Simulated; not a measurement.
# Ga2SiZr3Nd3, PBE: a self-consistent calculation at fixed positions

Program: an electronic-structure code (development build), plane waves with its own PAW datasets. The cell is a known structure type with other elements put in, at an estimated volume. It was generated, and needn't be a real material.

## Input

Lengths are in Å, energies in eV and positions fractional. Keys for the starting density, mixing and convergence are left out.

```yaml
crystal:
  lattice:
    - [3.650419, 6.32271, 0.0]
    - [-3.650419, 6.32271, 0.0]
    - [0.0, 0.0, 4.456833]
  atoms:
    - { symbol: Ga, position: [0.3333, 0.3334, 0.0] }
    - { symbol: Ga, position: [0.6667, 0.6666, 0.0] }
    - { symbol: Si, position: [0.0, 0.0, 0.5] }
    - { symbol: Zr, position: [0.237, 0.763, 0.0] }
    - { symbol: Zr, position: [0.763, 0.0, 0.0] }
    - { symbol: Zr, position: [0.0, 0.237, 0.0] }
    - { symbol: Nd, position: [0.567, 0.433, 0.5] }
    - { symbol: Nd, position: [0.433, 0.0, 0.5] }
    - { symbol: Nd, position: [0.0, 0.567, 0.5] }
kpoints:
  mp_grid: { grid: [3, 3, 4], shift: [0.0, 0.0, 0.5] }
magnetization:
  spin_polarized: false
scf:
  occupations: { method: fermi_dirac }
  lower_state_search: "off"
hamiltonian:
  pseudopotentials: { kind: paw }
  xc: pbe
basis:
  ecutwfc: 420
```

## Result

- Free energy: -42745.1635 eV per cell, -4749.4626 eV per atom (its zero depends on the PAW datasets)
- Energy extrapolated to zero smearing: -42744.2353 eV per cell
- Valence electrons: 108
- k-points at the start of the run: 8
- Spin: not polarised

Electrons near each atom are the smooth valence density's integral over a sphere (radii in Å: Ga 1.40, Si 1.40, Zr 1.40, Nd 1.40). The spheres may overlap, only waves up to 11 Å⁻¹ are summed, and the values aren't ionic charges.

| Atom | Electrons |
|---|---|
| Ga 1 | 12.24 |
| Ga 2 | 12.24 |
| Si 3 | 3.43 |
| Zr 4 | 10.11 |
| Zr 5 | 10.11 |
| Zr 6 | 10.11 |
| Nd 7 | 11.59 |
| Nd 8 | 11.59 |
| Nd 9 | 11.59 |

Long-wave Fourier components of the smooth valence density, as its integral over the cell times exp(-iG·r), in electrons:

| h k l | d, Å | Re | Im |
|---|---|---|---|
| 0 1 0 | 6.323 | -6.61 | 0.00 |
| 1 1 0 | 6.323 | -6.60 | 0.00 |
| 1 0 0 | 6.323 | -6.60 | 0.00 |
| 0 0 1 | 4.457 | 16.1 | 0.00 |
| 1 2 0 | 3.650 | 6.60 | 0.43 |
| 1 -1 0 | 3.650 | 6.60 | 0.43 |
| 2 1 0 | 3.650 | 6.60 | -0.43 |
| 0 1 1 | 3.643 | 3.30 | 0.00 |
| 0 1 -1 | 3.643 | 3.30 | 0.00 |
| 1 1 1 | 3.643 | 3.32 | 0.00 |
| 1 1 -1 | 3.643 | 3.32 | 0.00 |
| 1 0 1 | 3.643 | 3.32 | 0.00 |
| 1 0 -1 | 3.643 | 3.32 | 0.00 |
| 0 2 0 | 3.161 | 2.01 | 0.00 |

This state isn't known to be the ground state.
